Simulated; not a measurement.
# HgC4F6, a composed functional: a self-consistent calculation at fixed positions

Program: an electronic-structure code (development build), plane waves with its own PAW datasets. The cell is a slab in vacuum. It was generated, and needn't be a real material.

## Input

Lengths are in Å, energies in eV and positions fractional. Keys for the starting density, mixing and convergence are left out.

```yaml
crystal:
  lattice:
    - [4.94239, 0.0, 0.0]
    - [-1.803446, 5.312625, 0.0]
    - [0.0, 0.0, 21.15697386]
  atoms:
    - { symbol: Hg, position: [0.205767, 0.77778, 0.49367782] }
    - { symbol: C, position: [0.510036, 0.967833, 0.44307161] }
    - { symbol: C, position: [0.867212, 0.544871, 0.54965675] }
    - { symbol: F, position: [0.745568, 0.907153, 0.4280414] }
    - { symbol: F, position: [0.606395, 0.609302, 0.57392895] }
    - { symbol: C, position: [0.542643, 0.204237, 0.42806404] }
    - { symbol: C, position: [0.825095, 0.330615, 0.56350406] }
    - { symbol: F, position: [0.767619, 0.366549, 0.40175878] }
    - { symbol: F, position: [0.60758, 0.155813, 0.59824122] }
    - { symbol: F, position: [0.353333, 0.327907, 0.437313] }
    - { symbol: F, position: [0.022535, 0.205069, 0.5469521] }
kpoints:
  mp_grid: { grid: [4, 4, 1], shift: [0.0, 0.0, 0.0] }
magnetization:
  spin_polarized: false
scf:
  occupations: { method: fermi_dirac }
  lower_state_search: "off"
hamiltonian:
  pseudopotentials: { kind: paw }
  xc:
    exchange: { pbe: { weight: 1.0, kappa: 0.789, mu: 0.2045 } }
    correlation: pbe
efield:
  axis: 3
  dipole_correction: true
  amplitude: 0.116
basis:
  ecutwfc: 420
```

## Result

- Free energy: -19620.8760 eV per cell, -1783.7160 eV per atom (its zero depends on the PAW datasets)
- Energy extrapolated to zero smearing: -19620.8760 eV per cell
- Valence electrons: 78
- k-points at the start of the run: 10
- Spin: not polarised

Electrons near each atom are the smooth valence density's integral over a sphere (radii in Å: Hg 1.40, C 1.06, F 0.96). The spheres may overlap, only waves up to 11 Å⁻¹ are summed, and the values aren't ionic charges.

| Atom | Electrons |
|---|---|
| Hg 1 | 18.92 |
| C 2 | 5.01 |
| C 3 | 4.63 |
| F 4 | 6.83 |
| F 5 | 6.66 |
| C 6 | 5.46 |
| C 7 | 5.17 |
| F 8 | 6.87 |
| F 9 | 6.75 |
| F 10 | 6.83 |
| F 11 | 6.76 |

Long-wave Fourier components of the smooth valence density, as its integral over the cell times exp(-iG·r), in electrons:

| h k l | d, Å | Re | Im |
|---|---|---|---|
| 0 0 1 | 21.157 | -71.3 | -1.70 |
| 0 0 2 | 10.579 | 53.3 | 2.96 |
| 0 0 3 | 7.052 | -29.4 | -3.50 |
| 0 1 0 | 5.313 | 0.79 | -1.92 |
| 0 0 4 | 5.289 | 6.30 | 3.25 |
| 0 1 1 | 5.153 | -1.00 | -1.77 |
| 0 1 -1 | 5.153 | -1.05 | 1.32 |
| 0 1 2 | 4.748 | 1.38 | 9.29 |
| 0 1 -2 | 4.748 | 1.90 | 2.34 |
| 1 0 0 | 4.680 | -5.00 | 4.86 |
| 1 0 1 | 4.570 | 2.10 | -0.82 |
| 1 0 -1 | 4.570 | 4.63 | -3.14 |
| 1 0 2 | 4.280 | 3.62 | -8.48 |
| 1 0 -2 | 4.280 | -1.74 | -2.65 |

This state isn't known to be the ground state.
